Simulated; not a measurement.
# Sb4Sr4Li4, a composed functional: a self-consistent calculation at fixed positions

Program: an electronic-structure code (development build), plane waves with its own PAW datasets. The cell is a known structure type with other elements put in, then strained and with its atoms displaced. It was generated, and needn't be a real material.

## Input

Lengths are in Å, energies in eV and positions fractional. Keys for the starting density, mixing and convergence are left out.

```yaml
crystal:
  lattice:
    - [8.373715, -0.204871, 0.178214]
    - [-0.121002, 4.767614, 0.017796]
    - [0.187409, 0.031686, 8.240199]
  atoms:
    - { symbol: Sb, position: [0.276018, 0.207493, 0.415467] }
    - { symbol: Sb, position: [0.211071, 0.678001, 0.902976] }
    - { symbol: Sb, position: [0.793767, 0.310113, 0.093716] }
    - { symbol: Sb, position: [0.70465, 0.749935, 0.588712] }
    - { symbol: Sr, position: [0.02318, 0.314297, 0.731301] }
    - { symbol: Sr, position: [0.502782, 0.752354, 0.178019] }
    - { symbol: Sr, position: [0.519729, 0.273094, 0.793132] }
    - { symbol: Sr, position: [0.97366, 0.695219, 0.325683] }
    - { symbol: Li, position: [0.153964, 0.193343, 0.086347] }
    - { symbol: Li, position: [0.350092, 0.700387, 0.606026] }
    - { symbol: Li, position: [0.640195, 0.198347, 0.416951] }
    - { symbol: Li, position: [0.832076, 0.829384, 0.913732] }
kpoints:
  mp_grid: { grid: [2, 4, 3], shift: [0.5, 0.0, 0.5] }
magnetization:
  spin_polarized: false
scf:
  occupations: { method: gaussian, width: 0.0306 }
  lower_state_search: "off"
hamiltonian:
  pseudopotentials: { kind: paw }
  xc:
    exchange: { pbe: { weight: 1.0, kappa: 0.996, mu: 0.109 } }
    correlation: lyp
basis:
  ecutwfc: 420
```

## Result

- Free energy: -40248.9218 eV per cell, -3354.0768 eV per atom (its zero depends on the PAW datasets)
- Energy extrapolated to zero smearing: -40248.9218 eV per cell
- Valence electrons: 112
- k-points at the start of the run: 12
- Spin: not polarised

Electrons near each atom are the smooth valence density's integral over a sphere (radii in Å: Sb 1.40, Sr 1.40, Li 1.40). The spheres may overlap, only waves up to 11 Å⁻¹ are summed, and the values aren't ionic charges.

| Atom | Electrons |
|---|---|
| Sb 1 | 13.19 |
| Sb 2 | 13.33 |
| Sb 3 | 13.27 |
| Sb 4 | 13.28 |
| Sr 5 | 8.14 |
| Sr 6 | 8.01 |
| Sr 7 | 8.05 |
| Sr 8 | 8.06 |
| Li 9 | 2.65 |
| Li 10 | 2.73 |
| Li 11 | 2.69 |
| Li 12 | 2.66 |

Long-wave Fourier components of the smooth valence density, as the integral over the cell of the density times exp(-iG·r), in electrons:

| h k l | d, Å | Re | Im |
|---|---|---|---|
| 1 0 0 | 8.360 | 0.39 | 0.89 |
| 0 0 1 | 8.234 | 0.41 | 2.36 |
| 1 0 1 | 6.001 | 8.00 | -0.43 |
| 1 0 -1 | 5.740 | 2.91 | 1.26 |
| 0 1 0 | 4.763 | -10.6 | 0.14 |
| 1 -1 0 | 4.231 | -2.86 | 1.05 |
| 2 0 0 | 4.180 | -18.5 | -3.65 |
| 0 1 1 | 4.139 | -12.3 | -5.69 |
| 0 0 2 | 4.117 | 3.17 | 1.61 |
| 0 1 -1 | 4.107 | -2.69 | 2.65 |
| 1 1 0 | 4.052 | -8.30 | -2.74 |
| 2 0 1 | 3.796 | 12.4 | 1.92 |
| 1 -1 1 | 3.785 | -34.3 | 5.08 |
| 1 0 2 | 3.760 | 29.5 | 5.59 |

This state isn't known to be the ground state.
